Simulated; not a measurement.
# O2S2La2Cu2, r2SCAN: a self-consistent calculation at fixed positions

Program: an electronic-structure code (development build), plane waves with its own PAW datasets. The cell is strained, with displaced atoms. It was generated, and needn't be a real material.

## Input

Lengths are in Å, energies in eV and positions fractional. Keys for the starting density, mixing and convergence are left out.

```yaml
crystal:
  lattice:
    - [3.870375, -0.003254, -0.068761]
    - [-0.003254, 3.862169, -0.069657]
    - [-0.146554, -0.148463, 8.47115]
  atoms:
    - { symbol: O, position: [0.303419, 0.751613, 0.014532] }
    - { symbol: O, position: [0.700493, 0.209182, 0.991045] }
    - { symbol: S, position: [0.222628, 0.222655, 0.63983] }
    - { symbol: S, position: [0.788725, 0.785859, 0.319445] }
    - { symbol: La, position: [0.243344, 0.288534, 0.14858] }
    - { symbol: La, position: [0.797569, 0.746977, 0.862276] }
    - { symbol: Cu, position: [0.270289, 0.67831, 0.510074] }
    - { symbol: Cu, position: [0.755711, 0.302855, 0.47471] }
kpoints:
  mp_grid: { grid: [5, 5, 2], shift: [0.5, 0.0, 0.5] }
magnetization:
  spin_polarized: false
scf:
  occupations: { method: fermi_dirac }
  lower_state_search: "off"
hamiltonian:
  pseudopotentials: { kind: paw }
  xc: r2scan
basis:
  ecutwfc: 500
```

## Result

- Free energy: -28751.7911 eV per cell, -3593.9739 eV per atom (its zero depends on the PAW datasets)
- Energy extrapolated to zero smearing: -28751.7911 eV per cell
- Valence electrons: 84
- k-points at the start of the run: 25
- Spin: not polarised

Electrons near each atom are the smooth valence density's integral over a sphere (radii in Å: O 0.95, S 1.32, La 1.40, Cu 1.40). The spheres may overlap, only waves up to 11 Å⁻¹ are summed, and the values aren't ionic charges.

| Atom | Electrons |
|---|---|
| O 1 | 5.84 |
| O 2 | 5.84 |
| S 3 | 5.62 |
| S 4 | 5.53 |
| La 5 | 8.41 |
| La 6 | 8.45 |
| Cu 7 | 18.93 |
| Cu 8 | 18.88 |

Long-wave Fourier components of the smooth valence density, as the integral over the cell of the density times exp(-iG·r), in electrons:

| h k l | d, Å | Re | Im |
|---|---|---|---|
| 0 0 1 | 8.463 | -18.6 | -3.11 |
| 0 0 2 | 4.232 | 36.2 | 1.98 |
| 1 0 0 | 3.869 | -1.27 | -0.14 |
| 0 1 0 | 3.860 | -10.9 | -0.44 |
| 1 0 -1 | 3.566 | -1.70 | 0.42 |
| 0 1 -1 | 3.560 | 16.6 | 0.69 |
| 1 0 1 | 3.473 | -0.91 | 1.45 |
| 0 1 1 | 3.466 | 6.83 | 2.86 |
| 1 0 -2 | 2.906 | 14.3 | -2.48 |
| 0 1 -2 | 2.904 | -5.27 | -0.86 |
| 0 0 3 | 2.821 | -20.1 | -1.80 |
| 1 0 2 | 2.807 | -23.0 | 0.51 |
| 0 1 2 | 2.803 | -13.3 | -0.36 |
| 1 -1 0 | 2.736 | -22.4 | 4.55 |

This state isn't known to be the ground state.
